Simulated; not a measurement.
# Ni4Ce4Sn4, PBE: a self-consistent calculation at fixed positions

Program: an electronic-structure code (development build), plane waves with its own PAW datasets. The cell is strained, with displaced atoms. It was generated, and needn't be a real material.

## Input

Lengths are in Å, energies in eV and positions fractional. Keys for the starting density, mixing and convergence are left out.

```yaml
crystal:
  lattice:
    - [7.495314, -0.316925, -0.109373]
    - [-0.193449, 4.717004, -0.070274]
    - [-0.109925, -0.11571, 7.55477]
  atoms:
    - { symbol: Ni, position: [0.820591, 0.274684, 0.585399] }
    - { symbol: Ni, position: [0.680777, 0.740031, 0.115819] }
    - { symbol: Ni, position: [0.298406, 0.188115, 0.887683] }
    - { symbol: Ni, position: [0.193373, 0.72502, 0.355324] }
    - { symbol: Ce, position: [0.00047, 0.194473, 0.208016] }
    - { symbol: Ce, position: [0.489904, 0.734925, 0.718039] }
    - { symbol: Ce, position: [0.50306, 0.255928, 0.338416] }
    - { symbol: Ce, position: [0.977811, 0.745796, 0.842215] }
    - { symbol: Sn, position: [0.195771, 0.232907, 0.584666] }
    - { symbol: Sn, position: [0.32038, 0.791393, 0.082223] }
    - { symbol: Sn, position: [0.683165, 0.259483, 0.941673] }
    - { symbol: Sn, position: [0.833108, 0.748018, 0.448101] }
kpoints:
  mp_grid: { grid: [3, 4, 3], shift: [0.5, 0.0, 0.0] }
magnetization:
  spin_polarized: false
scf:
  occupations: { method: fermi_dirac }
  lower_state_search: "off"
hamiltonian:
  pseudopotentials: { kind: paw }
  xc: pbe
basis:
  ecutwfc: 420
```

## Result

- Free energy: -73763.1397 eV per cell, -6146.9283 eV per atom (its zero depends on the PAW datasets)
- Energy extrapolated to zero smearing: -73762.7079 eV per cell
- Valence electrons: 176
- k-points at the start of the run: 19
- Spin: not polarised

Electrons near each atom are the smooth valence density's integral over a sphere (radii in Å: Ni 1.38, Ce 1.40, Sn 1.40). The spheres may overlap, only waves up to 11 Å⁻¹ are summed, and the values aren't ionic charges.

| Atom | Electrons |
|---|---|
| Ni 1 | 17.57 |
| Ni 2 | 17.54 |
| Ni 3 | 17.69 |
| Ni 4 | 17.65 |
| Ce 5 | 9.40 |
| Ce 6 | 9.36 |
| Ce 7 | 9.36 |
| Ce 8 | 9.37 |
| Sn 9 | 12.44 |
| Sn 10 | 12.60 |
| Sn 11 | 12.41 |
| Sn 12 | 12.46 |

Long-wave Fourier components of the smooth valence density, as the integral over the cell of the density times exp(-iG·r), in electrons:

| h k l | d, Å | Re | Im |
|---|---|---|---|
| 0 0 1 | 7.550 | 1.35 | -4.40 |
| 1 0 0 | 7.473 | 0.87 | -1.32 |
| 1 0 -1 | 5.396 | -22.6 | -1.79 |
| 1 0 1 | 5.231 | -23.0 | -3.67 |
| 0 1 0 | 4.703 | 4.76 | 1.29 |
| 1 -1 0 | 4.140 | -0.49 | -9.05 |
| 0 1 -1 | 4.050 | -22.8 | 5.55 |
| 0 1 1 | 3.936 | 40.6 | 8.13 |
| 1 1 0 | 3.838 | -0.88 | -11.6 |
| 0 0 2 | 3.775 | 15.5 | 2.78 |
| 2 0 0 | 3.737 | -43.1 | 3.79 |
| 1 -1 1 | 3.647 | 13.6 | 0.01 |
| 1 -1 -1 | 3.613 | 4.73 | -9.40 |
| 1 1 -1 | 3.481 | -16.0 | 2.20 |

This state isn't known to be the ground state. Spin polarisation was switched off, and a magnetic state may lie much lower.
